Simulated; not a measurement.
# Os2P4, PBE: a self-consistent calculation at fixed positions

Program: an electronic-structure code (development build), plane waves with its own PAW datasets. The cell is strained, with displaced atoms. It was generated, and needn't be a real material.

## Input

Lengths are in Å, energies in eV and positions fractional. Keys for the starting density, mixing and convergence are left out.

```yaml
crystal:
  lattice:
    - [5.276508, 0.004071, 0.185943]
    - [0.00471, 6.16757, -0.04826]
    - [0.106375, -0.023862, 2.870749]
  atoms:
    - { symbol: Os, position: [0.969019, 0.981804, 0.042032] }
    - { symbol: Os, position: [0.528972, 0.483732, 0.599975] }
    - { symbol: P, position: [0.175199, 0.419385, 0.107794] }
    - { symbol: P, position: [0.842976, 0.620297, 0.998476] }
    - { symbol: P, position: [0.633376, 0.141941, 0.629851] }
    - { symbol: P, position: [0.371141, 0.851025, 0.55667] }
kpoints:
  mp_grid: { grid: [4, 3, 6], shift: [0.0, 0.5, 0.5] }
magnetization:
  spin_polarized: false
scf:
  occupations: { method: fermi_dirac }
  lower_state_search: "off"
hamiltonian:
  pseudopotentials: { kind: paw }
  xc: pbe
basis:
  ecutwfc: 420
```

## Result

- Free energy: -25792.4542 eV per cell, -4298.7424 eV per atom (its zero depends on the PAW datasets)
- Energy extrapolated to zero smearing: -25792.4343 eV per cell
- Valence electrons: 52
- k-points at the start of the run: 36
- Spin: not polarised

Electrons near each atom are the smooth valence density's integral over a sphere (radii in Å: Os 1.40, P 1.39). The spheres may overlap, only waves up to 11 Å⁻¹ are summed, and the values aren't ionic charges.

| Atom | Electrons |
|---|---|
| Os 1 | 14.86 |
| Os 2 | 15.51 |
| P 3 | 4.85 |
| P 4 | 5.21 |
| P 5 | 5.08 |
| P 6 | 4.62 |

Long-wave Fourier components of the smooth valence density, as the integral over the cell of the density times exp(-iG·r), in electrons:

| h k l | d, Å | Re | Im |
|---|---|---|---|
| 0 1 0 | 6.167 | -1.45 | 1.03 |
| 1 0 0 | 5.266 | -1.24 | 4.83 |
| 1 1 0 | 4.009 | 18.3 | 3.52 |
| 1 -1 0 | 4.000 | 17.6 | -2.04 |
| 0 2 0 | 3.083 | 18.2 | 3.77 |
| 0 0 1 | 2.865 | 1.62 | 3.64 |
| 1 2 0 | 2.664 | 3.70 | 2.43 |
| 1 -2 0 | 2.658 | -2.47 | 2.44 |
| 2 0 0 | 2.633 | 13.0 | 0.34 |
| 0 1 -1 | 2.615 | 10.1 | 6.77 |
| 1 0 1 | 2.597 | 14.5 | -7.02 |
| 0 1 1 | 2.582 | 11.3 | -3.41 |
| 1 0 -1 | 2.444 | 15.6 | 7.54 |
| 2 1 0 | 2.424 | -2.55 | 5.30 |

This state isn't known to be the ground state.
